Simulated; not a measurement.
# Cs2Gd2Mn2S5, PBE: a self-consistent calculation at fixed positions

Program: an electronic-structure code (development build), plane waves with its own PAW datasets. The cell is a crystal's, with a point defect. It was generated, and needn't be a real material.

## Input

Lengths are in Å, energies in eV and positions fractional. Keys for the starting density, mixing and convergence are left out.

```yaml
crystal:
  lattice:
    - [4.31723, -0.069466, -0.055769]
    - [2.287862, -7.893454, -0.061289]
    - [0.146654, -0.047213, -11.097417]
  atoms:
    - { symbol: Cs, position: [0.702517, 0.52239, 0.752015] }
    - { symbol: Cs, position: [0.255567, 0.491288, 0.248312] }
    - { symbol: Gd, position: [0.02046, 0.010165, 0.988072] }
    - { symbol: Gd, position: [0.955295, 0.995937, 0.521478] }
    - { symbol: Mn, position: [0.511488, 0.06877, 0.72951] }
    - { symbol: Mn, position: [0.531878, 0.909624, 0.254429] }
    - { symbol: S, position: [0.422782, 0.205743, 0.926595] }
    - { symbol: S, position: [0.632778, 0.717096, 0.458639] }
    - { symbol: S, position: [0.578227, 0.778479, 0.028399] }
    - { symbol: S, position: [0.388395, 0.220916, 0.565324] }
    - { symbol: S, position: [0.070854, 0.888593, 0.724436] }
kpoints:
  mp_grid: { grid: [4, 3, 2], shift: [0.0, 0.0, 0.5] }
magnetization:
  spin_polarized: false
scf:
  occupations: { method: fermi_dirac }
  lower_state_search: "off"
hamiltonian:
  pseudopotentials: { kind: paw }
  xc: pbe
basis:
  ecutwfc: 420
```

## Result

- Free energy: -42306.5231 eV per cell, -3846.0476 eV per atom (its zero depends on the PAW datasets)
- Energy extrapolated to zero smearing: -42305.4381 eV per cell
- Valence electrons: 114
- k-points at the start of the run: 12
- Spin: not polarised

Electrons near each atom are the smooth valence density's integral over a sphere (radii in Å: Cs 1.40, Gd 1.40, Mn 1.40, S 1.32). The spheres may overlap, only waves up to 11 Å⁻¹ are summed, and the values aren't ionic charges.

| Atom | Electrons |
|---|---|
| Cs 1 | 6.69 |
| Cs 2 | 6.67 |
| Gd 3 | 15.81 |
| Gd 4 | 15.91 |
| Mn 5 | 14.42 |
| Mn 6 | 13.80 |
| S 7 | 5.32 |
| S 8 | 5.13 |
| S 9 | 5.22 |
| S 10 | 5.39 |
| S 11 | 5.38 |

Long-wave Fourier components of the smooth valence density, as its integral over the cell times exp(-iG·r), in electrons:

| h k l | d, Å | Re | Im |
|---|---|---|---|
| 0 0 1 | 11.094 | -2.94 | 11.5 |
| 0 1 0 | 7.855 | 48.8 | 5.43 |
| 0 1 1 | 6.435 | 14.7 | 7.97 |
| 0 1 -1 | 6.387 | -15.2 | -10.1 |
| 0 0 2 | 5.547 | 1.07 | -4.83 |
| 0 1 2 | 4.548 | 12.8 | -8.35 |
| 0 1 -2 | 4.515 | 14.7 | 2.44 |
| 1 1 0 | 4.195 | -2.83 | 3.16 |
| 1 0 0 | 4.126 | -9.35 | 3.74 |
| 1 1 1 | 3.960 | -3.99 | -0.30 |
| 0 2 0 | 3.928 | 33.8 | 0.11 |
| 1 0 1 | 3.897 | -2.93 | -2.12 |
| 1 1 -1 | 3.889 | 7.27 | -13.1 |
| 1 0 -1 | 3.839 | 3.88 | -8.53 |

This state isn't known to be the ground state.
